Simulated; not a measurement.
# CoCl2, a composed functional: a self-consistent calculation at fixed positions

Program: an electronic-structure code (development build), plane waves with its own PAW datasets. The cell is strained, with displaced atoms. It was generated, and needn't be a real material.

## Input

Lengths are in Å, energies in eV and positions fractional. Keys for the starting density, mixing and convergence are left out.

```yaml
crystal:
  lattice:
    - [3.482132, -0.020138, 0.018308]
    - [-1.758506, 3.053233, 0.068399]
    - [-1.717063, 1.170294, 5.795779]
  atoms:
    - { symbol: Co, position: [0.96619, 0.013079, 0.995227], spin: 3.0 }
    - { symbol: Cl, position: [0.54237, 0.387649, 0.71899] }
    - { symbol: Cl, position: [0.368688, 0.574849, 0.242042] }
kpoints:
  mp_grid: { grid: [4, 4, 2], shift: [0, 0, 0] }
magnetization:
  spin_polarized: true
scf:
  occupations: { method: fermi_dirac, width: 0.0648 }
hamiltonian:
  pseudopotentials: { kind: paw }
  xc: { preset: r2scan0, exx: 0.08 }
basis:
  ecutwfc: 500
```

## Result

The hybrid ran on the mesh above. Its free energy and density were then corrected to a 6×6×3 mesh, by adding the change that an r2SCAN run showed between the two meshes.

- Free energy: -7300.4714 eV per cell, -2433.4905 eV per atom (its zero depends on the PAW datasets)
- Valence electrons: 31
- k-points at the start of the run: 20
- Spin: collinear
- Total spin moment of the cell: about 3.0 μB

Electrons near each atom are the smooth valence density's integral over a sphere (radii in Å: Co 1.39, Cl 1.28). The spheres may overlap, only waves up to 11 Å⁻¹ are summed, and the values aren't ionic charges. The spin moments are the program's own, from other spheres that don't overlap.

| Atom | Electrons | Spin moment, μB |
|---|---|---|
| Co 1 | 15.91 | 2.66 |
| Cl 2 | 6.25 | 0.12 |
| Cl 3 | 6.29 | 0.13 |

Long-wave Fourier components of the smooth valence density, as its integral over the cell times exp(-iG·r), in electrons:

| h k l | d, Å | Re | Im |
|---|---|---|---|
| 0 0 1 | 5.773 | 14.4 | 0.40 |
| 1 -1 -1 | 3.000 | 5.41 | 3.00 |
| 1 0 0 | 2.979 | 6.38 | 0.97 |
| 0 1 0 | 2.969 | 6.63 | -1.69 |
| 0 1 1 | 2.915 | 16.2 | 0.33 |
| 0 0 2 | 2.887 | 5.78 | -0.89 |
| 1 -1 0 | 2.852 | 14.2 | 3.94 |
| 1 0 -1 | 2.810 | 15.4 | 2.74 |
| 1 0 1 | 2.510 | 8.72 | 1.75 |
| 1 -1 -2 | 2.505 | 9.40 | 2.78 |
| 0 1 -1 | 2.431 | 8.52 | -1.25 |
| 0 1 2 | 2.345 | 14.0 | 0.92 |
| 1 -1 1 | 2.266 | 13.4 | 4.37 |
| 1 0 -2 | 2.233 | 13.4 | 1.70 |

This state isn't known to be the ground state.
